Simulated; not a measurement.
# FeMo2B2, PBE: a self-consistent calculation at fixed positions

Program: an electronic-structure code (development build), plane waves with its own PAW datasets. The cell is a known structure type with other elements put in, then strained and with its atoms displaced. It was generated, and needn't be a real material.

## Input

Lengths are in Å, energies in eV and positions fractional. Keys for the starting density, mixing and convergence are left out.

```yaml
crystal:
  lattice:
    - [-0.02524, -0.013222, 3.207527]
    - [3.532899, -2.269632, 1.585165]
    - [3.580969, 2.305107, -1.64128]
  atoms:
    - { symbol: Fe, position: [0.001246, 0.00019, 0.998675], spin: 4.0 }
    - { symbol: Mo, position: [0.497166, 0.701331, 0.703069], spin: 2.0 }
    - { symbol: Mo, position: [0.502356, 0.307123, 0.300752], spin: 2.0 }
    - { symbol: B, position: [0.803111, 0.697486, 0.303121] }
    - { symbol: B, position: [0.198483, 0.307431, 0.704885] }
kpoints:
  mp_grid: { grid: [7, 5, 5], shift: [0.5, 0.5, 0.5] }
magnetization:
  spin_polarized: true
scf:
  occupations: { method: fermi_dirac }
hamiltonian:
  pseudopotentials: { kind: paw }
  xc: pbe
basis:
  ecutwfc: 420
```

## Result

- Free energy: -14706.6486 eV per cell, -2941.3297 eV per atom (its zero depends on the PAW datasets)
- Energy extrapolated to zero smearing: -14706.5910 eV per cell
- Valence electrons: 50
- k-points at the start of the run: 88
- Spin: collinear
- Total spin moment of the cell: about 0.4 μB

Electrons near each atom are the smooth valence density's integral over a sphere (radii in Å: Fe 1.40, Mo 1.40, B 1.15). The spheres may overlap, only waves up to 11 Å⁻¹ are summed, and the values aren't ionic charges. The spin moments are the program's own, from other spheres that don't overlap.

| Atom | Electrons | Spin moment, μB |
|---|---|---|
| Fe 1 | 16.58 | 0.42 |
| Mo 2 | 12.96 | 0.00 |
| Mo 3 | 12.96 | 0.00 |
| B 4 | 3.26 | 0.00 |
| B 5 | 3.26 | 0.00 |

Long-wave Fourier components of the smooth valence density, as the integral over the cell of the density times exp(-iG·r), in electrons:

| h k l | d, Å | Re | Im |
|---|---|---|---|
| 0 0 1 | 3.857 | 6.01 | 0.21 |
| 0 1 0 | 3.822 | 5.42 | 0.17 |
| 0 1 1 | 3.557 | 1.54 | 0.51 |
| 1 0 -1 | 2.941 | 13.0 | -0.18 |
| 1 1 0 | 2.907 | 13.7 | -0.18 |
| 1 1 -1 | 2.634 | -1.91 | -0.01 |
| 1 0 0 | 2.614 | -1.85 | -0.11 |
| 0 1 -1 | 2.281 | 18.9 | -0.26 |
| 1 0 -2 | 2.136 | 17.3 | 0.00 |
| 1 -1 -1 | 2.113 | 16.9 | 0.19 |
| 0 1 2 | 2.112 | 16.2 | -0.23 |
| 1 1 1 | 2.099 | 16.5 | -0.30 |
| 1 2 0 | 2.098 | 16.4 | -0.48 |
| 0 2 1 | 2.095 | 16.0 | -0.42 |

This state isn't known to be the ground state.
